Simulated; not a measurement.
# Sn6Tm10, PBE: a self-consistent calculation at fixed positions

Program: an electronic-structure code (development build), plane waves with its own PAW datasets. The cell is a known structure type with other elements put in, then strained and with its atoms displaced. It was generated, and needn't be a real material.

## Input

Lengths are in Å, energies in eV and positions fractional. Keys for the starting density, mixing and convergence are left out.

```yaml
crystal:
  lattice:
    - [8.213739, 0.017369, 0.139761]
    - [-4.091828, 7.505783, -0.024109]
    - [0.10715, 0.040521, 6.47816]
  atoms:
    - { symbol: Sn, position: [0.616955, 0.01433, 0.243546] }
    - { symbol: Sn, position: [0.601503, 0.612327, 0.727694] }
    - { symbol: Sn, position: [0.002486, 0.618278, 0.244094] }
    - { symbol: Sn, position: [0.386498, 0.995607, 0.750687] }
    - { symbol: Sn, position: [0.401715, 0.390874, 0.242197] }
    - { symbol: Sn, position: [0.0052, 0.398164, 0.74739] }
    - { symbol: Tm, position: [0.333208, 0.674702, 0.006661] }
    - { symbol: Tm, position: [0.668624, 0.3356, 0.488545] }
    - { symbol: Tm, position: [0.687673, 0.344918, 0.001898] }
    - { symbol: Tm, position: [0.334926, 0.671111, 0.493995] }
    - { symbol: Tm, position: [0.253204, 0.995694, 0.253842] }
    - { symbol: Tm, position: [0.261459, 0.255025, 0.761795] }
    - { symbol: Tm, position: [0.004415, 0.266232, 0.24798] }
    - { symbol: Tm, position: [0.753129, 0.000732, 0.758185] }
    - { symbol: Tm, position: [0.75227, 0.741944, 0.260296] }
    - { symbol: Tm, position: [0.000584, 0.75113, 0.732099] }
kpoints:
  mp_grid: { grid: [3, 3, 3], shift: [0.0, 0.0, 0.0] }
magnetization:
  spin_polarized: false
scf:
  occupations: { method: fermi_dirac }
  lower_state_search: "off"
hamiltonian:
  pseudopotentials: { kind: paw }
  xc: pbe
basis:
  ecutwfc: 420
```

## Result

- Free energy: -165265.9627 eV per cell, -10329.1227 eV per atom (its zero depends on the PAW datasets)
- Energy extrapolated to zero smearing: -165264.1274 eV per cell
- Valence electrons: 314
- k-points at the start of the run: 14
- Spin: not polarised

Electrons near each atom are the smooth valence density's integral over a sphere (radii in Å: Sn 1.40, Tm 1.40). The spheres may overlap, only waves up to 11 Å⁻¹ are summed, and the values aren't ionic charges.

| Atom | Electrons |
|---|---|
| Sn 1 | 12.56 |
| Sn 2 | 12.57 |
| Sn 3 | 12.64 |
| Sn 4 | 12.55 |
| Sn 5 | 12.56 |
| Sn 6 | 12.57 |
| Tm 7 | 21.02 |
| Tm 8 | 21.02 |
| Tm 9 | 21.04 |
| Tm 10 | 21.02 |
| Tm 11 | 20.93 |
| Tm 12 | 20.95 |
| Tm 13 | 20.94 |
| Tm 14 | 20.90 |
| Tm 15 | 20.97 |
| Tm 16 | 20.95 |

Long-wave Fourier components of the smooth valence density, as its integral over the cell times exp(-iG·r), in electrons:

| h k l | d, Å | Re | Im |
|---|---|---|---|
| 0 1 0 | 7.514 | -17.7 | 2.78 |
| 1 0 0 | 7.217 | -12.8 | 0.65 |
| 1 -1 0 | 7.194 | -18.5 | -3.34 |
| 0 0 1 | 6.475 | -1.57 | -3.67 |
| 0 1 1 | 4.935 | 0.37 | -1.83 |
| 1 0 1 | 4.906 | 2.40 | -0.67 |
| 0 1 -1 | 4.876 | 1.68 | -8.95 |
| 1 -1 1 | 4.870 | -5.82 | 8.01 |
| 1 -1 -1 | 4.757 | -0.16 | -0.29 |
| 1 0 -1 | 4.737 | -0.59 | -1.81 |
| 1 1 0 | 4.284 | 9.21 | -2.76 |
| 1 -2 0 | 4.269 | 5.44 | -0.74 |
| 2 -1 0 | 4.105 | 5.49 | -0.51 |
| 0 2 0 | 3.757 | -43.5 | 5.16 |

This state isn't known to be the ground state.
